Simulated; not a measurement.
# Pd2Cl4, r2SCAN: a self-consistent calculation at fixed positions

Program: an electronic-structure code (development build), plane waves with its own PAW datasets. The cell is a crystal's, with a point defect. It was generated, and needn't be a real material.

## Input

Lengths are in Å, energies in eV and positions fractional. Keys for the starting density, mixing and convergence are left out.

```yaml
crystal:
  lattice:
    - [3.913836, 0.024091, 0.07113]
    - [0.021119, 3.398131, 0.007275]
    - [0.205362, 0.023959, 11.23492]
  atoms:
    - { symbol: Pd, position: [0.977975, 0.49837, 0.98271] }
    - { symbol: Cl, position: [0.504193, 0.031624, 0.493592] }
    - { symbol: Pd, position: [0.187566, 0.002141, 0.112373] }
    - { symbol: Cl, position: [0.356325, 0.500539, 0.638842] }
    - { symbol: Cl, position: [0.65341, 0.441863, 0.362713] }
    - { symbol: Cl, position: [0.839408, 0.030226, 0.865559] }
kpoints:
  mp_grid: { grid: [5, 5, 2], shift: [0.5, 0.0, 0.0] }
magnetization:
  spin_polarized: false
scf:
  occupations: { method: fermi_dirac }
  lower_state_search: "off"
hamiltonian:
  pseudopotentials: { kind: paw }
  xc: r2scan
basis:
  ecutwfc: 500
```

## Result

- Free energy: -18302.4805 eV per cell, -3050.4134 eV per atom (its zero depends on the PAW datasets)
- Energy extrapolated to zero smearing: -18302.4071 eV per cell
- Valence electrons: 64
- k-points at the start of the run: 26
- Spin: not polarised

Electrons near each atom are the smooth valence density's integral over a sphere (radii in Å: Pd 1.40, Cl 1.28). The spheres may overlap, only waves up to 11 Å⁻¹ are summed, and the values aren't ionic charges.

| Atom | Electrons |
|---|---|
| Pd 1 | 17.60 |
| Cl 2 | 6.20 |
| Pd 3 | 17.18 |
| Cl 4 | 6.10 |
| Cl 5 | 6.19 |
| Cl 6 | 6.37 |

Long-wave Fourier components of the smooth valence density, as the integral over the cell of the density times exp(-iG·r), in electrons:

| h k l | d, Å | Re | Im |
|---|---|---|---|
| 0 0 1 | 11.229 | 19.7 | -4.57 |
| 0 0 2 | 5.615 | 20.9 | -6.05 |
| 1 0 0 | 3.912 | 11.5 | -6.65 |
| 0 0 3 | 3.743 | 5.49 | -5.38 |
| 1 0 1 | 3.736 | 20.6 | -5.55 |
| 1 0 -1 | 3.653 | 31.5 | -5.11 |
| 0 1 0 | 3.398 | 0.06 | -3.28 |
| 1 0 2 | 3.266 | -11.3 | -0.67 |
| 0 1 1 | 3.256 | 0.15 | -6.07 |
| 0 1 -1 | 3.249 | 1.47 | 7.74 |
| 1 0 -2 | 3.156 | 29.5 | -0.16 |
| 0 1 2 | 2.912 | -3.75 | -10.4 |
| 0 1 -2 | 2.902 | -7.15 | 9.45 |
| 0 0 4 | 2.807 | -6.48 | 0.94 |

This state isn't known to be the ground state.
